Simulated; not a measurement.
# Cu2Ge8Lu4, r2SCAN: a self-consistent calculation at fixed positions

Program: an electronic-structure code (development build), plane waves with its own PAW datasets. The cell is a known structure type with other elements put in, then strained and with its atoms displaced. It was generated, and needn't be a real material.

## Input

Lengths are in Å, energies in eV and positions fractional. Keys for the starting density, mixing and convergence are left out.

```yaml
crystal:
  lattice:
    - [3.741735, -0.022727, 0.025436]
    - [1.970472, -16.407909, 0.009996]
    - [-0.025375, -0.00062, -3.698587]
  atoms:
    - { symbol: Cu, position: [0.776872, 0.493402, 0.742081] }
    - { symbol: Cu, position: [0.209597, 0.509206, 0.287951] }
    - { symbol: Ge, position: [0.471383, 0.05316, 0.761123] }
    - { symbol: Ge, position: [0.488902, 0.944732, 0.264034] }
    - { symbol: Ge, position: [0.188626, 0.596734, 0.791631] }
    - { symbol: Ge, position: [0.799429, 0.40193, 0.213983] }
    - { symbol: Ge, position: [0.900585, 0.219261, 0.746359] }
    - { symbol: Ge, position: [0.071164, 0.775279, 0.192461] }
    - { symbol: Ge, position: [0.614599, 0.778106, 0.744598] }
    - { symbol: Ge, position: [0.335625, 0.24036, 0.212196] }
    - { symbol: Lu, position: [0.34729, 0.355664, 0.750445] }
    - { symbol: Lu, position: [0.602841, 0.643262, 0.256754] }
    - { symbol: Lu, position: [0.087689, 0.895935, 0.737839] }
    - { symbol: Lu, position: [0.962416, 0.111413, 0.311203] }
kpoints:
  mp_grid: { grid: [5, 2, 5], shift: [0.5, 0.0, 0.5] }
magnetization:
  spin_polarized: false
scf:
  occupations: { method: fermi_dirac, width: 0.0325 }
  lower_state_search: "off"
hamiltonian:
  pseudopotentials: { kind: paw }
  xc: r2scan
basis:
  ecutwfc: 500
```

## Result

- Free energy: -106662.6109 eV per cell, -7618.7579 eV per atom (its zero depends on the PAW datasets)
- Energy extrapolated to zero smearing: -106662.5984 eV per cell
- Valence electrons: 250
- k-points at the start of the run: 26
- Spin: not polarised

Electrons near each atom are the smooth valence density's integral over a sphere (radii in Å: Cu 1.40, Ge 1.40, Lu 1.40). The spheres may overlap, only waves up to 11 Å⁻¹ are summed, and the values aren't ionic charges.

| Atom | Electrons |
|---|---|
| Cu 1 | 19.03 |
| Cu 2 | 19.04 |
| Ge 3 | 13.23 |
| Ge 4 | 13.28 |
| Ge 5 | 13.48 |
| Ge 6 | 13.40 |
| Ge 7 | 13.41 |
| Ge 8 | 13.33 |
| Ge 9 | 13.32 |
| Ge 10 | 13.36 |
| Lu 11 | 23.27 |
| Lu 12 | 23.19 |
| Lu 13 | 23.36 |
| Lu 14 | 23.33 |

Long-wave Fourier components of the smooth valence density, as its integral over the cell times exp(-iG·r), in electrons:

| h k l | d, Å | Re | Im |
|---|---|---|---|
| 0 1 0 | 16.396 | -18.2 | -0.71 |
| 0 2 0 | 8.198 | 14.6 | 1.33 |
| 0 3 0 | 5.465 | -15.5 | 3.79 |
| 0 4 0 | 4.099 | -16.2 | -1.76 |
| 1 1 0 | 3.722 | 7.33 | -10.4 |
| 1 0 0 | 3.712 | 6.20 | -12.5 |
| 0 0 1 | 3.698 | -3.20 | 2.76 |
| 0 1 1 | 3.608 | -2.33 | 6.66 |
| 0 1 -1 | 3.607 | -8.61 | 0.56 |
| 1 2 0 | 3.553 | 19.5 | -3.39 |
| 1 -1 0 | 3.527 | 16.9 | 2.57 |
| 0 2 1 | 3.372 | -48.6 | 8.41 |
| 0 2 -1 | 3.371 | 29.5 | 3.82 |
| 0 5 0 | 3.279 | -13.2 | 3.83 |

This state isn't known to be the ground state.
